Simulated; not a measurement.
# C6Sc2Al6, a composed functional: a self-consistent calculation at fixed positions

Program: an electronic-structure code (development build), plane waves with its own PAW datasets. The cell is strained, with displaced atoms. It was generated, and needn't be a real material.

## Input

Lengths are in Å, energies in eV and positions fractional. Keys for the starting density, mixing and convergence are left out.

```yaml
crystal:
  lattice:
    - [3.297421, -0.032502, -0.04036]
    - [-1.676858, 3.015536, -0.00692]
    - [-0.201813, -0.156471, 17.598036]
  atoms:
    - { symbol: C, position: [0.290699, 0.657356, 0.245137] }
    - { symbol: C, position: [0.662734, 0.322631, 0.743843] }
    - { symbol: C, position: [0.327948, 0.636862, 0.585381] }
    - { symbol: C, position: [0.714022, 0.363449, 0.081802] }
    - { symbol: C, position: [0.304326, 0.683979, 0.902669] }
    - { symbol: C, position: [0.67485, 0.439443, 0.412333] }
    - { symbol: Sc, position: [0.022006, 0.017594, 0.997085] }
    - { symbol: Sc, position: [0.014305, 0.035811, 0.496347] }
    - { symbol: Al, position: [0.291466, 0.597437, 0.135793] }
    - { symbol: Al, position: [0.665774, 0.336588, 0.627804] }
    - { symbol: Al, position: [0.366585, 0.68126, 0.370078] }
    - { symbol: Al, position: [0.671378, 0.289542, 0.864136] }
    - { symbol: Al, position: [0.311596, 0.703863, 0.752003] }
    - { symbol: Al, position: [0.736525, 0.394171, 0.252513] }
kpoints:
  mp_grid: { grid: [6, 6, 1], shift: [0.0, 0.5, 0.5] }
magnetization:
  spin_polarized: false
scf:
  occupations: { method: fermi_dirac, width: 0.0505 }
  lower_state_search: "off"
hamiltonian:
  pseudopotentials: { kind: paw }
  xc: { exchange: b88, correlation: vwn5 }
basis:
  ecutwfc: 420
```

## Result

- Free energy: -9188.4929 eV per cell, -656.3209 eV per atom (its zero depends on the PAW datasets)
- Energy extrapolated to zero smearing: -9188.4894 eV per cell
- Valence electrons: 64
- k-points at the start of the run: 18
- Spin: not polarised

Electrons near each atom are the smooth valence density's integral over a sphere (radii in Å: C 1.06, Sc 1.40, Al 1.40). The spheres may overlap, only waves up to 11 Å⁻¹ are summed, and the values aren't ionic charges.

| Atom | Electrons |
|---|---|
| C 1 | 4.26 |
| C 2 | 4.17 |
| C 3 | 3.87 |
| C 4 | 3.85 |
| C 5 | 3.90 |
| C 6 | 3.96 |
| Sc 7 | 9.56 |
| Sc 8 | 9.66 |
| Al 9 | 2.81 |
| Al 10 | 2.71 |
| Al 11 | 2.86 |
| Al 12 | 2.82 |
| Al 13 | 2.94 |
| Al 14 | 3.23 |

Long-wave Fourier components of the smooth valence density, as its integral over the cell times exp(-iG·r), in electrons:

| h k l | d, Å | Re | Im |
|---|---|---|---|
| 0 0 1 | 17.592 | -0.31 | 0.22 |
| 0 0 2 | 8.796 | 13.6 | 0.78 |
| 0 0 3 | 5.864 | -0.62 | -0.20 |
| 0 0 4 | 4.398 | 12.4 | 1.09 |
| 0 0 5 | 3.518 | 0.14 | -1.30 |
| 0 1 0 | 2.998 | 1.37 | -0.86 |
| 0 1 -1 | 2.965 | 0.11 | -1.25 |
| 0 1 1 | 2.947 | 2.48 | 1.49 |
| 0 0 6 | 2.932 | -3.00 | -1.12 |
| 1 -1 0 | 2.913 | 3.81 | -0.03 |
| 1 -1 -1 | 2.879 | -2.29 | -0.14 |
| 1 -1 1 | 2.868 | -2.20 | -1.88 |
| 1 0 0 | 2.865 | 5.70 | -1.59 |
| 0 1 -2 | 2.854 | 13.4 | -2.43 |

This state isn't known to be the ground state.
